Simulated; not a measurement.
# Zn2AuCu, a composed functional: a self-consistent calculation at fixed positions

Program: an electronic-structure code (development build), plane waves with its own PAW datasets. The cell matches entry 1510118 of the Crystallography Open Database, at 1.047 times its volume per atom.

## Input

Lengths are in Å, energies in eV and positions fractional. Keys for the starting density, mixing and convergence are left out.

```yaml
crystal:
  lattice:
    - [0.0, 3.111203, 3.111203]
    - [3.111203, 0.0, 3.111203]
    - [3.111203, 3.111203, 0.0]
  atoms:
    - { symbol: Zn, position: [0.25, 0.25, 0.25] }
    - { symbol: Zn, position: [0.75, 0.75, 0.75] }
    - { symbol: Au, position: [0.0, 0.0, 0.0] }
    - { symbol: Cu, position: [0.5, 0.5, 0.5] }
kpoints:
  mp_grid: { grid: [5, 5, 5], shift: [0.0, 0.0, 0.0] }
magnetization:
  spin_polarized: false
scf:
  occupations: { method: cold, width: 0.1412 }
  lower_state_search: "off"
hamiltonian:
  pseudopotentials: { kind: paw }
  xc: { exchange: r2scan, correlation: pbe }
basis:
  ecutwfc: 500
```

## Result

- Free energy: -26443.0181 eV per cell, -6610.7545 eV per atom (its zero depends on the PAW datasets)
- Energy extrapolated to zero smearing: -26443.0160 eV per cell
- Valence electrons: 62
- k-points at the start of the run: 10
- Spin: not polarised

Electrons near each atom are the smooth valence density's integral over a sphere (radii in Å: Zn 1.40, Au 1.40, Cu 1.40). The spheres may overlap, only waves up to 11 Å⁻¹ are summed, and the values aren't ionic charges.

| Atom | Electrons |
|---|---|
| Zn 1 | 11.27 |
| Zn 2 | 11.27 |
| Au 3 | 17.90 |
| Cu 4 | 18.34 |

Long-wave Fourier components of the smooth valence density, as its integral over the cell times exp(-iG·r), in electrons:

| h k l | d, Å | Re | Im |
|---|---|---|---|
| 0 0 1 | 3.592 | -2.21 | 0.00 |
| 0 1 0 | 3.592 | -2.21 | 0.00 |
| 1 0 0 | 3.592 | -2.21 | 0.00 |
| 1 1 1 | 3.592 | -2.21 | 0.00 |
| 0 1 1 | 3.111 | 9.72 | 0.00 |
| 1 0 1 | 3.111 | 9.72 | 0.00 |
| 1 1 0 | 3.111 | 9.72 | 0.00 |
| 0 1 -1 | 2.200 | 34.2 | 0.00 |
| 1 0 -1 | 2.200 | 34.2 | 0.00 |
| 1 1 2 | 2.200 | 34.2 | 0.00 |
| 1 2 1 | 2.200 | 34.2 | 0.00 |
| 1 -1 0 | 2.200 | 34.2 | 0.00 |
| 2 1 1 | 2.200 | 34.2 | 0.00 |
| 0 1 2 | 1.876 | -4.56 | 0.00 |

This state isn't known to be the ground state.
